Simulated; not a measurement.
# Br2F8Rb2O, PBE: a self-consistent calculation at fixed positions

Program: an electronic-structure code (development build), plane waves with its own PAW datasets. The cell is a crystal's, with a point defect. It was generated, and needn't be a real material.

## Input

Lengths are in Å, energies in eV and positions fractional. Keys for the starting density, mixing and convergence are left out.

```yaml
crystal:
  lattice:
    - [-0.027587, 6.182688, 0.017918]
    - [6.306523, -0.027587, -0.031794]
    - [3.168226, 3.061344, -5.840314]
  atoms:
    - { symbol: Br, position: [0.504879, 0.993724, 0.005096] }
    - { symbol: Br, position: [0.982512, 0.496796, 0.995242] }
    - { symbol: F, position: [0.777756, 0.279444, 0.751588] }
    - { symbol: F, position: [0.267919, 0.465613, 0.777948] }
    - { symbol: F, position: [0.473859, 0.968063, 0.781702] }
    - { symbol: F, position: [0.957815, 0.750317, 0.777253] }
    - { symbol: F, position: [0.71802, 0.541493, 0.242618] }
    - { symbol: F, position: [0.233102, 0.741481, 0.215933] }
    - { symbol: F, position: [0.03712, 0.250686, 0.245496] }
    - { symbol: F, position: [0.551651, 0.020694, 0.228096] }
    - { symbol: Rb, position: [0.005615, 0.986179, 0.014961] }
    - { symbol: Rb, position: [0.49616, 0.523632, 0.980815] }
    - { symbol: O, position: [0.211121, 0.688773, 0.561225] }
kpoints:
  mp_grid: { grid: [4, 3, 3], shift: [0.5, 0.0, 0.5] }
magnetization:
  spin_polarized: false
scf:
  occupations: { method: cold, width: 0.0103 }
  lower_state_search: "off"
hamiltonian:
  pseudopotentials: { kind: paw }
  xc: pbe
basis:
  ecutwfc: 420
```

## Result

- Free energy: -19121.0372 eV per cell, -1470.8490 eV per atom (its zero depends on the PAW datasets)
- Energy extrapolated to zero smearing: -19121.0373 eV per cell
- Valence electrons: 94
- k-points at the start of the run: 18
- Spin: not polarised

Electrons near each atom are the smooth valence density's integral over a sphere (radii in Å: Br 1.40, F 0.96, Rb 1.40, O 0.95). The spheres may overlap, only waves up to 11 Å⁻¹ are summed, and the values aren't ionic charges.

| Atom | Electrons |
|---|---|
| Br 1 | 7.08 |
| Br 2 | 6.84 |
| F 3 | 6.63 |
| F 4 | 6.65 |
| F 5 | 6.74 |
| F 6 | 6.74 |
| F 7 | 6.62 |
| F 8 | 6.70 |
| F 9 | 6.64 |
| F 10 | 6.70 |
| Rb 11 | 7.56 |
| Rb 12 | 7.57 |
| O 13 | 5.24 |

Long-wave Fourier components of the smooth valence density, as its integral over the cell times exp(-iG·r), in electrons:

| h k l | d, Å | Re | Im |
|---|---|---|---|
| 0 0 1 | 5.833 | 25.5 | 1.97 |
| 0 1 1 | 5.571 | 1.53 | -4.12 |
| 0 1 0 | 5.525 | -3.38 | 7.45 |
| 1 0 0 | 5.476 | 1.08 | -3.77 |
| 1 0 1 | 5.450 | -0.32 | 3.40 |
| 1 -1 0 | 4.434 | -18.8 | 2.39 |
| 1 1 1 | 4.395 | -18.6 | -0.92 |
| 1 -1 -1 | 3.549 | 4.27 | 2.04 |
| 1 1 2 | 3.515 | 8.33 | -3.13 |
| 1 -1 1 | 3.511 | 6.14 | -2.90 |
| 1 1 0 | 3.505 | 3.88 | 1.02 |
| 0 1 2 | 3.325 | 3.24 | 2.58 |
| 1 0 -1 | 3.300 | -3.26 | 2.49 |
| 0 1 -1 | 3.295 | 3.17 | 1.73 |

This state isn't known to be the ground state.
